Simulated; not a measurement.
# Ba7O8, PBE: a self-consistent calculation at fixed positions

Program: an electronic-structure code (development build), plane waves with its own PAW datasets. The cell is a crystal's, with a point defect. It was generated, and needn't be a real material.

## Input

Lengths are in Å, energies in eV and positions fractional. Keys for the starting density, mixing and convergence are left out.

```yaml
crystal:
  lattice:
    - [0.0, 5.6071971, 5.6071971]
    - [5.6071971, 0.0, 5.6071971]
    - [5.6071971, 5.6071971, 0.0]
  atoms:
    - { symbol: Ba, position: [0.0, 0.0, 0.5] }
    - { symbol: Ba, position: [0.0, 0.5, 0.0] }
    - { symbol: Ba, position: [0.0, 0.5, 0.5] }
    - { symbol: Ba, position: [0.5, 0.0, 0.0] }
    - { symbol: Ba, position: [0.5, 0.0, 0.5] }
    - { symbol: Ba, position: [0.5, 0.5, 0.0] }
    - { symbol: Ba, position: [0.5, 0.5, 0.5] }
    - { symbol: O, position: [0.25, 0.25, 0.25] }
    - { symbol: O, position: [0.25, 0.25, 0.75], spin: 0.1667 }
    - { symbol: O, position: [0.25, 0.75, 0.25], spin: 0.1667 }
    - { symbol: O, position: [0.25, 0.75, 0.75], spin: 0.1667 }
    - { symbol: O, position: [0.75, 0.25, 0.25], spin: 0.1667 }
    - { symbol: O, position: [0.75, 0.25, 0.75], spin: 0.1667 }
    - { symbol: O, position: [0.75, 0.75, 0.25], spin: 0.1667 }
    - { symbol: O, position: [0.75, 0.75, 0.75] }
kpoints:
  mp_grid: { grid: [3, 3, 3], shift: [0.0, 0.0, 0.0] }
magnetization:
  spin_polarized: true
scf:
  occupations: { method: fermi_dirac, width: 0.0668 }
hamiltonian:
  pseudopotentials: { kind: paw }
  xc: pbe
basis:
  ecutwfc: 420
total_charge: -1
```

## Result

- Free energy: -46193.0388 eV per cell, -3079.5359 eV per atom (its zero depends on the PAW datasets)
- Energy extrapolated to zero smearing: -46192.9678 eV per cell
- Valence electrons: 119
- k-points at the start of the run: 4
- Spin: collinear
- Total spin moment of the cell: about 0.9 μB

Electrons near each atom are the smooth valence density's integral over a sphere (radii in Å: Ba 1.40, O 0.95). The spheres may overlap, only waves up to 11 Å⁻¹ are summed, and the values aren't ionic charges. The spin moments are the program's own, from other spheres that don't overlap.

| Atom | Electrons | Spin moment, μB |
|---|---|---|
| Ba 1 | 7.41 | 0.00 |
| Ba 2 | 7.41 | 0.00 |
| Ba 3 | 7.41 | 0.00 |
| Ba 4 | 7.41 | 0.00 |
| Ba 5 | 7.41 | 0.00 |
| Ba 6 | 7.41 | 0.00 |
| Ba 7 | 7.43 | 0.01 |
| O 8 | 5.58 | 0.00 |
| O 9 | 5.52 | 0.15 |
| O 10 | 5.52 | 0.15 |
| O 11 | 5.52 | 0.15 |
| O 12 | 5.52 | 0.15 |
| O 13 | 5.52 | 0.15 |
| O 14 | 5.52 | 0.15 |
| O 15 | 5.58 | 0.00 |

Long-wave Fourier components of the smooth valence density, as its integral over the cell times exp(-iG·r), in electrons:

| h k l | d, Å | Re | Im |
|---|---|---|---|
| 0 0 1 | 6.475 | -7.50 | 0.00 |
| 0 1 0 | 6.475 | -7.50 | 0.00 |
| 1 0 0 | 6.475 | -7.50 | 0.00 |
| 1 1 1 | 6.475 | -7.50 | 0.00 |
| 0 1 1 | 5.607 | -6.86 | 0.00 |
| 1 0 1 | 5.607 | -6.86 | 0.00 |
| 1 1 0 | 5.607 | -6.86 | 0.00 |
| 0 1 -1 | 3.965 | -5.08 | 0.00 |
| 1 0 -1 | 3.965 | -5.08 | 0.00 |
| 1 1 2 | 3.965 | -5.08 | 0.00 |
| 1 2 1 | 3.965 | -5.08 | 0.00 |
| 1 -1 0 | 3.965 | -5.08 | 0.00 |
| 2 1 1 | 3.965 | -5.08 | 0.00 |
| 0 1 2 | 3.381 | -4.15 | 0.00 |

This state isn't known to be the ground state.
